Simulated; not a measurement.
# Cu4CaB2S7, PBE: a self-consistent calculation at fixed positions

Program: an electronic-structure code (development build), plane waves with its own PAW datasets. The cell is a slab in vacuum. It was generated, and needn't be a real material.

## Input

Lengths are in Å, energies in eV and positions fractional. Keys for the starting density, mixing and convergence are left out.

```yaml
crystal:
  lattice:
    - [8.24094, 0.0, 0.0]
    - [0.887038, -6.383056, 0.0]
    - [0.0, 0.0, 13.965819]
  atoms:
    - { symbol: Cu, position: [0.872247, 0.116806, 0.324409] }
    - { symbol: Cu, position: [0.154494, 0.375645, 0.181723] }
    - { symbol: Ca, position: [0.012941, 0.94317, 0.060184] }
    - { symbol: Cu, position: [0.553773, 0.186818, 0.116395] }
    - { symbol: Cu, position: [0.425594, 0.665674, 0.02578] }
    - { symbol: B, position: [0.723557, 0.644925, 0.214069] }
    - { symbol: B, position: [0.303133, 0.862901, 0.256914] }
    - { symbol: S, position: [0.64101, 0.484764, 0.090177] }
    - { symbol: S, position: [0.378044, 0.196904, 0.236062] }
    - { symbol: S, position: [0.799848, 0.919197, 0.180958] }
    - { symbol: S, position: [0.2239, 0.725902, 0.136657] }
    - { symbol: S, position: [0.939015, 0.427235, 0.273975] }
    - { symbol: S, position: [0.078239, 0.2762, 0.024992] }
    - { symbol: S, position: [0.550929, 0.652198, 0.333204] }
kpoints:
  mp_grid: { grid: [3, 3, 1], shift: [0.5, 0.5, 0.0] }
magnetization:
  spin_polarized: false
scf:
  occupations: { method: fermi_dirac }
  lower_state_search: "off"
hamiltonian:
  pseudopotentials: { kind: paw }
  xc: pbe
basis:
  ecutwfc: 420
```

## Result

- Free energy: -34939.5529 eV per cell, -2495.6824 eV per atom (its zero depends on the PAW datasets)
- Energy extrapolated to zero smearing: -34939.3866 eV per cell
- Valence electrons: 134
- k-points at the start of the run: 5
- Spin: not polarised

Electrons near each atom are the smooth valence density's integral over a sphere (radii in Å: Cu 1.40, Ca 1.40, B 1.15, S 1.32). The spheres may overlap, only waves up to 11 Å⁻¹ are summed, and the values aren't ionic charges.

| Atom | Electrons |
|---|---|
| Cu 1 | 18.16 |
| Cu 2 | 18.75 |
| Ca 3 | 8.89 |
| Cu 4 | 18.51 |
| Cu 5 | 18.41 |
| B 6 | 2.44 |
| B 7 | 2.14 |
| S 8 | 5.38 |
| S 9 | 5.27 |
| S 10 | 5.40 |
| S 11 | 5.49 |
| S 12 | 5.29 |
| S 13 | 5.26 |
| S 14 | 5.01 |

Long-wave Fourier components of the smooth valence density, as its integral over the cell times exp(-iG·r), in electrons:

| h k l | d, Å | Re | Im |
|---|---|---|---|
| 0 0 1 | 13.966 | 54.7 | -88.7 |
| 1 0 0 | 8.162 | -2.99 | -3.38 |
| 1 0 1 | 7.047 | -14.6 | -23.4 |
| 1 0 -1 | 7.047 | -19.8 | -11.1 |
| 0 0 2 | 6.983 | -11.5 | -39.8 |
| 0 1 0 | 6.383 | -1.84 | -19.9 |
| 0 1 1 | 5.805 | -33.1 | 0.86 |
| 0 1 -1 | 5.805 | 14.4 | 4.38 |
| 1 1 0 | 5.402 | 18.7 | 3.75 |
| 1 0 2 | 5.306 | -37.6 | 8.17 |
| 1 0 -2 | 5.306 | -2.19 | -22.7 |
| 1 1 1 | 5.038 | 16.2 | 3.22 |
| 1 1 -1 | 5.038 | -1.94 | 7.05 |
| 1 -1 0 | 4.723 | 3.77 | 35.2 |

This state isn't known to be the ground state.
